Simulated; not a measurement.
# Mn2O6Y2, r2SCAN: a self-consistent calculation at fixed positions

Program: an electronic-structure code (development build), plane waves with its own PAW datasets. The cell is a known structure type with other elements put in, at an estimated volume. It was generated, and needn't be a real material.

## Input

Lengths are in Å, energies in eV and positions fractional. Keys for the starting density, mixing and convergence are left out.

```yaml
crystal:
  lattice:
    - [0.0, 4.05903751, 4.05903751]
    - [4.05903751, 0.0, 4.05903751]
    - [4.05903751, 4.05903751, 0.0]
  atoms:
    - { symbol: Mn, position: [0.0, 0.0, 0.0], spin: 4.0 }
    - { symbol: Mn, position: [0.5, 0.5, 0.5], spin: 4.0 }
    - { symbol: O, position: [0.75, 0.25, 0.25] }
    - { symbol: O, position: [0.25, 0.75, 0.75] }
    - { symbol: O, position: [0.25, 0.75, 0.25] }
    - { symbol: O, position: [0.75, 0.25, 0.75] }
    - { symbol: O, position: [0.25, 0.25, 0.75] }
    - { symbol: O, position: [0.75, 0.75, 0.25] }
    - { symbol: "Y", position: [0.25, 0.25, 0.25] }
    - { symbol: "Y", position: [0.75, 0.75, 0.75] }
kpoints:
  mp_grid: { grid: [4, 4, 4], shift: [0.0, 0.0, 0.0] }
magnetization:
  spin_polarized: true
scf:
  occupations: { method: fermi_dirac, width: 0.0511 }
hamiltonian:
  pseudopotentials: { kind: paw }
  xc: r2scan
basis:
  ecutwfc: 500
```

## Result

- Free energy: -18948.8557 eV per cell, -1894.8856 eV per atom (its zero depends on the PAW datasets)
- Energy extrapolated to zero smearing: -18948.8416 eV per cell
- Valence electrons: 88
- k-points at the start of the run: 8
- Spin: collinear
- Total spin moment of the cell: about 8.0 μB

Electrons near each atom are the smooth valence density's integral over a sphere (radii in Å: Mn 1.40, O 0.95, Y 1.40). The spheres may overlap, only waves up to 11 Å⁻¹ are summed, and the values aren't ionic charges. The spin moments are the program's own, from other spheres that don't overlap.

| Atom | Electrons | Spin moment, μB |
|---|---|---|
| Mn 1 | 14.78 | 3.49 |
| Mn 2 | 14.78 | 3.49 |
| O 3 | 5.65 | 0.01 |
| O 4 | 5.65 | 0.01 |
| O 5 | 5.65 | 0.01 |
| O 6 | 5.65 | 0.01 |
| O 7 | 5.65 | 0.01 |
| O 8 | 5.65 | 0.01 |
| Y 9 | 8.40 | 0.01 |
| Y 10 | 8.40 | 0.01 |

Long-wave Fourier components of the smooth valence density, as the integral over the cell of the density times exp(-iG·r), in electrons:

| h k l | d, Å | Re | Im |
|---|---|---|---|
| 0 1 1 | 4.059 | 20.7 | 0.00 |
| 1 0 1 | 4.059 | 20.7 | 0.00 |
| 1 1 0 | 4.059 | 20.7 | 0.00 |
| 0 1 -1 | 2.870 | 20.8 | 0.00 |
| 1 0 -1 | 2.870 | 20.8 | 0.00 |
| 1 1 2 | 2.870 | 20.8 | 0.00 |
| 1 2 1 | 2.870 | 20.8 | 0.00 |
| 1 -1 0 | 2.870 | 20.8 | 0.00 |
| 2 1 1 | 2.870 | 20.8 | 0.00 |
| 0 0 2 | 2.344 | -12.2 | 0.00 |
| 0 2 0 | 2.344 | -12.2 | 0.00 |
| 2 0 0 | 2.344 | -12.2 | 0.00 |
| 2 2 2 | 2.344 | -12.2 | 0.00 |
| 0 2 2 | 2.030 | 39.5 | 0.00 |

This state isn't known to be the ground state.
